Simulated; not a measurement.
# La2NiO4, a composed functional: a self-consistent calculation at fixed positions

Program: an electronic-structure code (development build), plane waves with its own PAW datasets. The cell is a known structure type with other elements put in, at an estimated volume. It was generated, and needn't be a real material.

## Input

Lengths are in Å, energies in eV and positions fractional. Keys for the starting density, mixing and convergence are left out.

```yaml
crystal:
  lattice:
    - [0.0, 3.86951362, 0.0]
    - [3.86951362, 0.0, 0.0]
    - [1.93475631, 1.93475631, -6.27650223]
  atoms:
    - { symbol: La, position: [0.355, 0.355, 0.29] }
    - { symbol: La, position: [0.645, 0.645, 0.71] }
    - { symbol: Ni, position: [0.0, 0.0, 0.0] }
    - { symbol: O, position: [0.5, 0.0, 0.0] }
    - { symbol: O, position: [0.0, 0.5, 0.0] }
    - { symbol: O, position: [0.152, 0.152, 0.696] }
    - { symbol: O, position: [0.848, 0.848, 0.304] }
kpoints:
  mp_grid: { grid: [5, 5, 3], shift: [0.0, 0.0, 0.0] }
magnetization:
  spin_polarized: false
scf:
  occupations: { method: methfessel_paxton, width: 0.1273 }
  lower_state_search: "off"
hamiltonian:
  pseudopotentials: { kind: paw }
  xc: { exchange: { slater: 0.86, rpw86: 0.14 }, correlation: pbe }
basis:
  ecutwfc: 420
```

## Result

- Free energy: -20077.3601 eV per cell, -2868.1943 eV per atom (its zero depends on the PAW datasets)
- Energy extrapolated to zero smearing: -20077.3578 eV per cell
- Valence electrons: 64
- k-points at the start of the run: 24
- Spin: not polarised

Electrons near each atom are the smooth valence density's integral over a sphere (radii in Å: La 1.40, Ni 1.38, O 0.95). The spheres may overlap, only waves up to 11 Å⁻¹ are summed, and the values aren't ionic charges.

| Atom | Electrons |
|---|---|
| La 1 | 8.17 |
| La 2 | 8.17 |
| Ni 3 | 18.84 |
| O 4 | 5.62 |
| O 5 | 5.62 |
| O 6 | 5.56 |
| O 7 | 5.56 |

Long-wave Fourier components of the smooth valence density, as its integral over the cell times exp(-iG·r), in electrons:

| h k l | d, Å | Re | Im |
|---|---|---|---|
| 0 0 1 | 6.277 | 20.1 | 0.00 |
| 0 1 0 | 3.698 | 13.8 | 0.00 |
| 0 1 1 | 3.698 | 13.8 | 0.00 |
| 1 0 0 | 3.698 | 13.8 | 0.00 |
| 1 0 1 | 3.698 | 13.8 | 0.00 |
| 0 0 2 | 3.138 | 8.21 | 0.00 |
| 0 1 2 | 2.841 | 11.5 | 0.00 |
| 0 1 -1 | 2.841 | 11.5 | 0.00 |
| 1 0 2 | 2.841 | 11.5 | 0.00 |
| 1 0 -1 | 2.841 | 11.5 | 0.00 |
| 1 1 1 | 2.736 | 19.6 | 0.00 |
| 1 -1 0 | 2.736 | 19.6 | 0.00 |
| 1 1 0 | 2.508 | 0.46 | 0.00 |
| 1 -1 1 | 2.508 | 0.46 | 0.00 |

This state isn't known to be the ground state.
